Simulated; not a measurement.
# PtNiSi2Nd, PBE: a self-consistent calculation at fixed positions

Program: an electronic-structure code (development build), plane waves with its own PAW datasets. The cell is a crystal's, with a point defect. It was generated, and needn't be a real material.

## Input

Lengths are in Å, energies in eV and positions fractional. Keys for the starting density, mixing and convergence are left out.

```yaml
crystal:
  lattice:
    - [-0.00101, 4.096477, 0.005505]
    - [4.098154, -0.00101, 0.001654]
    - [2.046661, 2.041374, -4.721661]
  atoms:
    - { symbol: Pt, position: [0.75423, 0.253128, 0.483525] }
    - { symbol: Ni, position: [0.251955, 0.779817, 0.492502] }
    - { symbol: Si, position: [0.363342, 0.328606, 0.24164] }
    - { symbol: Si, position: [0.667773, 0.623016, 0.758616] }
    - { symbol: Nd, position: [0.997169, 0.984409, 0.034757] }
kpoints:
  mp_grid: { grid: [5, 5, 4], shift: [0.0, 0.0, 0.5] }
magnetization:
  spin_polarized: false
scf:
  occupations: { method: fermi_dirac }
  lower_state_search: "off"
hamiltonian:
  pseudopotentials: { kind: paw }
  xc: pbe
basis:
  ecutwfc: 420
```

## Result

- Free energy: -26967.6199 eV per cell, -5393.5240 eV per atom (its zero depends on the PAW datasets)
- Energy extrapolated to zero smearing: -26967.3406 eV per cell
- Valence electrons: 58
- k-points at the start of the run: 50
- Spin: not polarised

Electrons near each atom are the smooth valence density's integral over a sphere (radii in Å: Pt 1.40, Ni 1.38, Si 1.40, Nd 1.40). The spheres may overlap, only waves up to 11 Å⁻¹ are summed, and the values aren't ionic charges.

| Atom | Electrons |
|---|---|
| Pt 1 | 17.36 |
| Ni 2 | 18.01 |
| Si 3 | 4.20 |
| Si 4 | 3.84 |
| Nd 5 | 11.65 |

Long-wave Fourier components of the smooth valence density, as its integral over the cell times exp(-iG·r), in electrons:

| h k l | d, Å | Re | Im |
|---|---|---|---|
| 0 0 1 | 4.725 | -20.3 | -4.44 |
| 1 0 0 | 3.762 | 6.46 | -1.70 |
| 0 1 0 | 3.761 | 8.73 | 2.25 |
| 0 1 1 | 3.759 | 2.13 | -3.43 |
| 1 0 1 | 3.755 | 5.60 | 0.71 |
| 1 -1 0 | 2.898 | -15.7 | -3.32 |
| 1 1 1 | 2.897 | -15.8 | 0.92 |
| 1 0 -1 | 2.500 | 5.21 | 4.56 |
| 0 1 -1 | 2.498 | 3.74 | -1.47 |
| 0 1 2 | 2.497 | 7.98 | 2.00 |
| 1 0 2 | 2.494 | 4.41 | -5.61 |
| 1 1 0 | 2.472 | 25.2 | -2.31 |
| 1 -1 -1 | 2.472 | 25.7 | 1.29 |
| 1 -1 1 | 2.469 | 25.3 | 2.12 |

This state isn't known to be the ground state.
